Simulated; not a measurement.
# Si4Pd3Ir4, a composed functional: a self-consistent calculation at fixed positions

Program: an electronic-structure code (development build), plane waves with its own PAW datasets. The cell is a crystal's, with a point defect. It was generated, and needn't be a real material.

## Input

Lengths are in Å, energies in eV and positions fractional. Keys for the starting density, mixing and convergence are left out.

```yaml
crystal:
  lattice:
    - [0.012825, 4.865006, 3.659591]
    - [-0.007278, -4.82289, 3.603798]
    - [5.508006, -0.009448, -3.627451]
  atoms:
    - { symbol: Si, position: [0.638971, 0.296609, 0.972605] }
    - { symbol: Si, position: [0.35513, 0.744337, 0.051019] }
    - { symbol: Si, position: [0.479327, 0.608084, 0.543849] }
    - { symbol: Si, position: [0.096556, 0.966692, 0.50401] }
    - { symbol: Pd, position: [0.871583, 0.51558, 0.753713] }
    - { symbol: Pd, position: [0.810614, 0.151578, 0.285854] }
    - { symbol: Pd, position: [0.909363, 0.044358, 0.774171] }
    - { symbol: Ir, position: [0.654215, 0.628974, 0.255693] }
    - { symbol: Ir, position: [0.367224, 0.414104, 0.756194] }
    - { symbol: Ir, position: [0.130909, 0.633388, 0.258717] }
    - { symbol: Ir, position: [0.356293, 0.896734, 0.778947] }
kpoints:
  mp_grid: { grid: [4, 4, 3], shift: [0.0, 0.0, 0.5] }
magnetization:
  spin_polarized: false
scf:
  occupations: { method: fermi_dirac }
  lower_state_search: "off"
hamiltonian:
  pseudopotentials: { kind: paw }
  xc: { exchange: { slater: 0.66, rpw86: 0.34 }, correlation: pbe }
basis:
  ecutwfc: 420
```

## Result

- Free energy: -69951.0848 eV per cell, -6359.1895 eV per atom (its zero depends on the PAW datasets)
- Energy extrapolated to zero smearing: -69951.0116 eV per cell
- Valence electrons: 138
- k-points at the start of the run: 26
- Spin: not polarised

Electrons near each atom are the smooth valence density's integral over a sphere (radii in Å: Si 1.40, Pd 1.40, Ir 1.40). The spheres may overlap, only waves up to 11 Å⁻¹ are summed, and the values aren't ionic charges.

| Atom | Electrons |
|---|---|
| Si 1 | 4.58 |
| Si 2 | 4.24 |
| Si 3 | 3.93 |
| Si 4 | 4.39 |
| Pd 5 | 17.14 |
| Pd 6 | 17.13 |
| Pd 7 | 17.14 |
| Ir 8 | 16.23 |
| Ir 9 | 16.36 |
| Ir 10 | 16.13 |
| Ir 11 | 16.45 |

Long-wave Fourier components of the smooth valence density, as its integral over the cell times exp(-iG·r), in electrons:

| h k l | d, Å | Re | Im |
|---|---|---|---|
| 0 0 1 | 5.511 | 1.02 | 16.0 |
| 1 0 0 | 5.171 | 9.10 | 11.7 |
| 1 0 -1 | 5.155 | -20.2 | -0.02 |
| 0 1 -1 | 5.121 | -9.74 | -7.49 |
| 0 1 0 | 5.115 | -11.7 | 8.77 |
| 1 -1 0 | 4.844 | -7.65 | 9.70 |
| 1 -1 1 | 3.646 | 6.35 | 6.31 |
| 1 1 -1 | 3.631 | -9.19 | 5.34 |
| 1 -1 -1 | 3.631 | -11.9 | -10.1 |
| 1 0 1 | 3.115 | 9.69 | -2.76 |
| 1 0 -2 | 3.105 | -7.09 | -14.8 |
| 0 1 -2 | 3.102 | 6.29 | -11.1 |
| 0 1 1 | 3.099 | 8.07 | 6.65 |
| 1 1 0 | 3.034 | 18.1 | -2.57 |

This state isn't known to be the ground state.
